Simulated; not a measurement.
# Co2Au2, PBE: a self-consistent calculation at fixed positions

Program: an electronic-structure code (development build), plane waves with its own PAW datasets. The cell is a known structure type with other elements put in, then strained and with its atoms displaced. It was generated, and needn't be a real material.

## Input

Lengths are in Å, energies in eV and positions fractional. Keys for the starting density, mixing and convergence are left out.

```yaml
crystal:
  lattice:
    - [1.82262, 3.114406, -0.021163]
    - [-1.786187, 3.093371, -0.015498]
    - [-0.00789, -0.02948, 5.009793]
  atoms:
    - { symbol: Co, position: [0.991307, 0.000474, 0.995678] }
    - { symbol: Co, position: [0.999124, 0.01151, 0.504558] }
    - { symbol: Au, position: [0.337991, 0.324001, 0.258024] }
    - { symbol: Au, position: [0.66679, 0.663201, 0.747071] }
kpoints:
  mp_grid: { grid: [6, 6, 4], shift: [0.0, 0.5, 0.5] }
magnetization:
  spin_polarized: false
scf:
  occupations: { method: fermi_dirac }
  lower_state_search: "off"
hamiltonian:
  pseudopotentials: { kind: paw }
  xc: pbe
basis:
  ecutwfc: 420
```

## Result

- Free energy: -36547.5625 eV per cell, -9136.8906 eV per atom (its zero depends on the PAW datasets)
- Energy extrapolated to zero smearing: -36547.4494 eV per cell
- Valence electrons: 72
- k-points at the start of the run: 72
- Spin: not polarised

Electrons near each atom are the smooth valence density's integral over a sphere (radii in Å: Co 1.39, Au 1.40). The spheres may overlap, only waves up to 11 Å⁻¹ are summed, and the values aren't ionic charges.

| Atom | Electrons |
|---|---|
| Co 1 | 17.25 |
| Co 2 | 17.38 |
| Au 3 | 18.18 |
| Au 4 | 18.22 |

Long-wave Fourier components of the smooth valence density, as its integral over the cell times exp(-iG·r), in electrons:

| h k l | d, Å | Re | Im |
|---|---|---|---|
| 0 0 1 | 5.010 | -1.08 | 0.86 |
| 1 0 0 | 3.136 | 13.3 | 0.96 |
| 0 1 0 | 3.104 | 14.0 | -1.44 |
| 1 1 0 | 3.104 | 13.5 | -0.50 |
| 1 0 -1 | 2.668 | 18.2 | -0.07 |
| 1 1 -1 | 2.652 | -17.4 | 0.01 |
| 1 0 1 | 2.648 | -17.4 | 1.78 |
| 0 1 -1 | 2.642 | 18.3 | 1.19 |
| 0 1 1 | 2.635 | -17.5 | 1.04 |
| 1 1 1 | 2.624 | 18.0 | 2.21 |
| 0 0 2 | 2.505 | 3.35 | 0.59 |
| 1 0 -2 | 1.965 | 25.0 | 0.70 |
| 1 1 -2 | 1.960 | 26.4 | 0.31 |
| 0 1 -2 | 1.952 | 24.4 | -0.27 |

This state isn't known to be the ground state.
